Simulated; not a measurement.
# Sn5Ti5Pt5, a composed functional +U: a self-consistent calculation at fixed positions

Program: an electronic-structure code (development build), plane waves with its own PAW datasets. The cell is a slab in vacuum. It was generated, and needn't be a real material.

## Input

Lengths are in Å, energies in eV and positions fractional. Keys for the starting density, mixing and convergence are left out.

```yaml
crystal:
  lattice:
    - [4.306862, 0.0, 0.0]
    - [2.074373, -3.712669, 0.0]
    - [0.0, 0.0, 33.85290619]
  atoms:
    - { symbol: Sn, position: [0.549421, 0.544268, 0.25108627] }
    - { symbol: Sn, position: [0.887891, 0.882243, 0.35704319] }
    - { symbol: Sn, position: [0.211454, 0.20348, 0.45977364] }
    - { symbol: Sn, position: [0.540721, 0.529252, 0.56824606] }
    - { symbol: Sn, position: [0.872747, 0.872931, 0.67024474] }
    - { symbol: Ti, position: [0.197029, 0.218189, 0.3038196] }
    - { symbol: Ti, position: [0.511147, 0.550662, 0.41042236] }
    - { symbol: Ti, position: [0.884336, 0.867006, 0.51476197] }
    - { symbol: Ti, position: [0.188053, 0.216978, 0.61785694] }
    - { symbol: Ti, position: [0.520666, 0.551854, 0.72357959] }
    - { symbol: Pt, position: [0.557378, 0.52915, 0.32864992] }
    - { symbol: Pt, position: [0.860801, 0.871335, 0.43391216] }
    - { symbol: Pt, position: [0.198492, 0.206704, 0.53970445] }
    - { symbol: Pt, position: [0.535768, 0.547288, 0.64556639] }
    - { symbol: Pt, position: [0.858714, 0.872021, 0.74891373] }
kpoints:
  mp_grid: { grid: [5, 5, 1], shift: [0.0, 0.0, 0.0] }
magnetization:
  spin_polarized: false
scf:
  occupations: { method: fermi_dirac }
  lower_state_search: "off"
hamiltonian:
  pseudopotentials: { kind: paw }
  xc: { exchange: b88, correlation: lda }
  hubbard:
    projectors: all-electron-ortho-atomic
    sites: [{ species: Ti, l: d, u: 4.22, j: 0.91 }]
efield:
  axis: 3
  dipole_correction: true
  amplitude: -0.17
basis:
  ecutwfc: 420
```

## Result

- Free energy: -106410.9878 eV per cell, -7094.0659 eV per atom (its zero depends on the PAW datasets)
- Energy extrapolated to zero smearing: -106410.8749 eV per cell
- Valence electrons: 220
- k-points at the start of the run: 13
- Spin: not polarised

Electrons near each atom are the smooth valence density's integral over a sphere (radii in Å: Sn 1.40, Ti 1.40, Pt 1.40). The spheres may overlap, only waves up to 11 Å⁻¹ are summed, and the values aren't ionic charges.

| Atom | Electrons |
|---|---|
| Sn 1 | 12.23 |
| Sn 2 | 12.62 |
| Sn 3 | 12.64 |
| Sn 4 | 12.64 |
| Sn 5 | 12.62 |
| Ti 6 | 10.82 |
| Ti 7 | 10.94 |
| Ti 8 | 10.88 |
| Ti 9 | 10.92 |
| Ti 10 | 10.78 |
| Pt 11 | 17.41 |
| Pt 12 | 17.47 |
| Pt 13 | 17.41 |
| Pt 14 | 17.46 |
| Pt 15 | 16.99 |

Eigenvalues of the Hubbard occupation matrices (for one spin):

- Ti 6 3d: 0.18 0.21 0.23 0.36 0.39
- Ti 7 3d: 0.18 0.19 0.32 0.35 0.38
- Ti 8 3d: 0.17 0.18 0.34 0.35 0.37
- Ti 9 3d: 0.17 0.20 0.32 0.35 0.39
- Ti 10 3d: 0.13 0.18 0.21 0.38 0.43

Long-wave Fourier components of the smooth valence density, as the integral over the cell of the density times exp(-iG·r), in electrons:

| h k l | d, Å | Re | Im |
|---|---|---|---|
| 0 0 1 | 33.853 | -132 | 6.57 |
| 0 0 2 | 16.927 | -10.3 | 0.58 |
| 0 0 3 | 11.284 | 39.9 | -6.53 |
| 0 0 4 | 8.463 | 7.52 | -1.58 |
| 0 0 5 | 6.771 | -16.5 | 6.54 |
| 0 0 6 | 5.642 | -7.42 | 4.86 |
| 0 0 7 | 4.836 | 7.19 | -10.4 |
| 0 0 8 | 4.232 | -5.34 | -11.0 |
| 0 0 9 | 3.761 | 34.4 | 37.6 |
| 1 0 0 | 3.760 | -10.7 | 15.8 |
| 1 0 1 | 3.737 | -7.05 | 8.31 |
| 1 0 -1 | 3.737 | 5.54 | -7.19 |
| 0 1 0 | 3.713 | -12.8 | 15.9 |
| 1 1 0 | 3.691 | 19.0 | 2.58 |

This state isn't known to be the ground state.
